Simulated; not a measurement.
# LuSe2Na, r2SCAN: a self-consistent calculation at fixed positions

Program: an electronic-structure code (development build), plane waves with its own PAW datasets. The cell is a known structure type with other elements put in, at an estimated volume. It was generated, and needn't be a real material.

## Input

Lengths are in Å, energies in eV and positions fractional. Keys for the starting density, mixing and convergence are left out.

```yaml
crystal:
  lattice:
    - [2.014378, 3.489005, 0.0]
    - [-2.014378, 3.489005, 0.0]
    - [0.0, -2.326, 6.807627]
  atoms:
    - { symbol: Lu, position: [0.0, 0.0, 0.0] }
    - { symbol: Se, position: [0.25716, 0.25716, 0.77148] }
    - { symbol: Se, position: [0.74284, 0.74284, 0.22852] }
    - { symbol: Na, position: [0.5, 0.5, 0.5] }
kpoints:
  mp_grid: { grid: [5, 5, 3], shift: [0.0, 0.0, 0.5] }
magnetization:
  spin_polarized: false
scf:
  occupations: { method: cold, width: 0.0118 }
  lower_state_search: "off"
hamiltonian:
  pseudopotentials: { kind: paw }
  xc: r2scan
basis:
  ecutwfc: 500
```

## Result

- Free energy: -27196.3014 eV per cell, -6799.0753 eV per atom (its zero depends on the PAW datasets)
- Energy extrapolated to zero smearing: -27196.3014 eV per cell
- Valence electrons: 66
- k-points at the start of the run: 24
- Spin: not polarised

Electrons near each atom are the smooth valence density's integral over a sphere (radii in Å: Lu 1.40, Se 1.40, Na 1.40). The spheres may overlap, only waves up to 11 Å⁻¹ are summed, and the values aren't ionic charges.

| Atom | Electrons |
|---|---|
| Lu 1 | 22.78 |
| Se 2 | 15.21 |
| Se 3 | 15.21 |
| Na 4 | 8.22 |

Long-wave Fourier components of the smooth valence density, as its integral over the cell times exp(-iG·r), in electrons:

| h k l | d, Å | Re | Im |
|---|---|---|---|
| 0 0 1 | 6.808 | 18.5 | 0.00 |
| 1 0 0 | 3.439 | 10.3 | 0.00 |
| 0 1 0 | 3.439 | 10.3 | 0.00 |
| 1 1 -1 | 3.439 | 10.3 | 0.00 |
| 0 0 2 | 3.404 | 2.50 | 0.00 |
| 1 0 -1 | 3.302 | 1.75 | 0.00 |
| 0 1 -1 | 3.302 | 1.75 | 0.00 |
| 1 1 0 | 3.302 | 1.75 | 0.00 |
| 1 0 1 | 2.881 | 44.3 | 0.00 |
| 0 1 1 | 2.881 | 44.3 | 0.00 |
| 1 1 -2 | 2.881 | 44.3 | 0.00 |
| 0 1 -2 | 2.653 | 5.08 | 0.00 |
| 1 0 -2 | 2.653 | 5.08 | 0.00 |
| 1 1 1 | 2.653 | 5.08 | 0.00 |

This state isn't known to be the ground state.
